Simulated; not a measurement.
# Ge4Zr4Se4Cu2F8Na4, PBEsol: a self-consistent calculation at fixed positions

Program: an electronic-structure code (development build), plane waves with its own PAW datasets. The cell is a stack of two films. It was generated, and needn't be a real material.

## Input

Lengths are in Å, energies in eV and positions fractional. Keys for the starting density, mixing and convergence are left out.

```yaml
crystal:
  lattice:
    - [3.377181, -0.024935, -0.02213]
    - [-0.063118, 8.959253, -0.224779]
    - [-0.087182, -0.349837, 13.822849]
  atoms:
    - { symbol: Ge, position: [0.824345, 0.247111, 0.071689] }
    - { symbol: Ge, position: [0.837324, 0.250423, 0.338466] }
    - { symbol: Ge, position: [0.344856, 0.249491, 0.198458] }
    - { symbol: Ge, position: [0.324147, 0.256185, 0.467779] }
    - { symbol: Zr, position: [0.326321, 0.516007, 0.068695] }
    - { symbol: Zr, position: [0.326651, 0.517227, 0.331065] }
    - { symbol: Zr, position: [0.84193, 0.989413, 0.195912] }
    - { symbol: Zr, position: [0.857181, 0.992128, 0.46441] }
    - { symbol: Se, position: [0.319333, 0.871026, 0.067709] }
    - { symbol: Se, position: [0.336855, 0.866901, 0.329646] }
    - { symbol: Se, position: [0.843646, 0.633178, 0.19762] }
    - { symbol: Se, position: [0.822048, 0.633251, 0.465941] }
    - { symbol: Cu, position: [0.523394, 0.197803, 0.686415] }
    - { symbol: Cu, position: [0.505462, 0.699616, 0.891141] }
    - { symbol: F, position: [0.080112, 0.655329, 0.791327] }
    - { symbol: F, position: [0.939962, 0.145417, 0.784382] }
    - { symbol: F, position: [0.992873, 0.750583, 0.572776] }
    - { symbol: F, position: [0.125975, 0.252593, 0.589076] }
    - { symbol: Na, position: [0.006088, 0.38249, 0.859296] }
    - { symbol: Na, position: [0.00909, 0.886301, 0.71969] }
    - { symbol: Na, position: [0.977227, 0.023085, 0.922453] }
    - { symbol: Na, position: [0.064105, 0.517536, 0.656406] }
    - { symbol: F, position: [0.523668, 0.387241, 0.737937] }
    - { symbol: F, position: [0.502097, 0.890796, 0.8374] }
    - { symbol: F, position: [0.54282, 0.013646, 0.632463] }
    - { symbol: F, position: [0.511805, 0.509033, 0.942881] }
kpoints:
  mp_grid: { grid: [5, 2, 2], shift: [0.5, 0.0, 0.0] }
magnetization:
  spin_polarized: false
scf:
  occupations: { method: fermi_dirac, width: 0.0187 }
  lower_state_search: "off"
hamiltonian:
  pseudopotentials: { kind: paw }
  xc: pbesol
basis:
  ecutwfc: 420
```

## Result

- Free energy: -80722.6409 eV per cell, -3104.7170 eV per atom (its zero depends on the PAW datasets)
- Energy extrapolated to zero smearing: -80722.6353 eV per cell
- Valence electrons: 298
- k-points at the start of the run: 12
- Spin: not polarised

Electrons near each atom are the smooth valence density's integral over a sphere (radii in Å: Ge 1.40, Zr 1.40, Se 1.40, Cu 1.40, F 0.96, Na 1.40). The spheres may overlap, only waves up to 11 Å⁻¹ are summed, and the values aren't ionic charges.

| Atom | Electrons |
|---|---|
| Ge 1 | 13.09 |
| Ge 2 | 13.27 |
| Ge 3 | 13.31 |
| Ge 4 | 13.44 |
| Zr 5 | 10.41 |
| Zr 6 | 10.07 |
| Zr 7 | 10.09 |
| Zr 8 | 9.90 |
| Se 9 | 15.13 |
| Se 10 | 15.17 |
| Se 11 | 15.26 |
| Se 12 | 15.38 |
| Cu 13 | 19.46 |
| Cu 14 | 18.84 |
| F 15 | 6.69 |
| F 16 | 6.70 |
| F 17 | 6.74 |
| F 18 | 6.75 |
| Na 19 | 8.37 |
| Na 20 | 8.38 |
| Na 21 | 8.41 |
| Na 22 | 8.35 |
| F 23 | 6.75 |
| F 24 | 6.71 |
| F 25 | 6.73 |
| F 26 | 6.84 |

Long-wave Fourier components of the smooth valence density, as its integral over the cell times exp(-iG·r), in electrons:

| h k l | d, Å | Re | Im |
|---|---|---|---|
| 0 0 1 | 13.809 | 0.18 | -3.48 |
| 0 1 0 | 8.950 | 0.88 | -5.13 |
| 0 1 -1 | 7.690 | -9.12 | 15.8 |
| 0 1 1 | 7.343 | -3.96 | 20.5 |
| 0 0 2 | 6.904 | -17.3 | 2.68 |
| 0 1 -2 | 5.605 | 20.2 | 22.1 |
| 0 1 2 | 5.338 | -30.8 | 2.92 |
| 0 0 3 | 4.603 | -5.02 | -13.0 |
| 0 2 0 | 4.475 | -29.8 | -10.8 |
| 0 2 -1 | 4.322 | 5.18 | 10.1 |
| 0 2 1 | 4.195 | 17.9 | 11.0 |
| 0 1 -3 | 4.180 | 26.9 | -13.6 |
| 0 1 3 | 4.012 | -11.1 | -25.5 |
| 0 2 -2 | 3.845 | 9.36 | -5.33 |

This state isn't known to be the ground state.
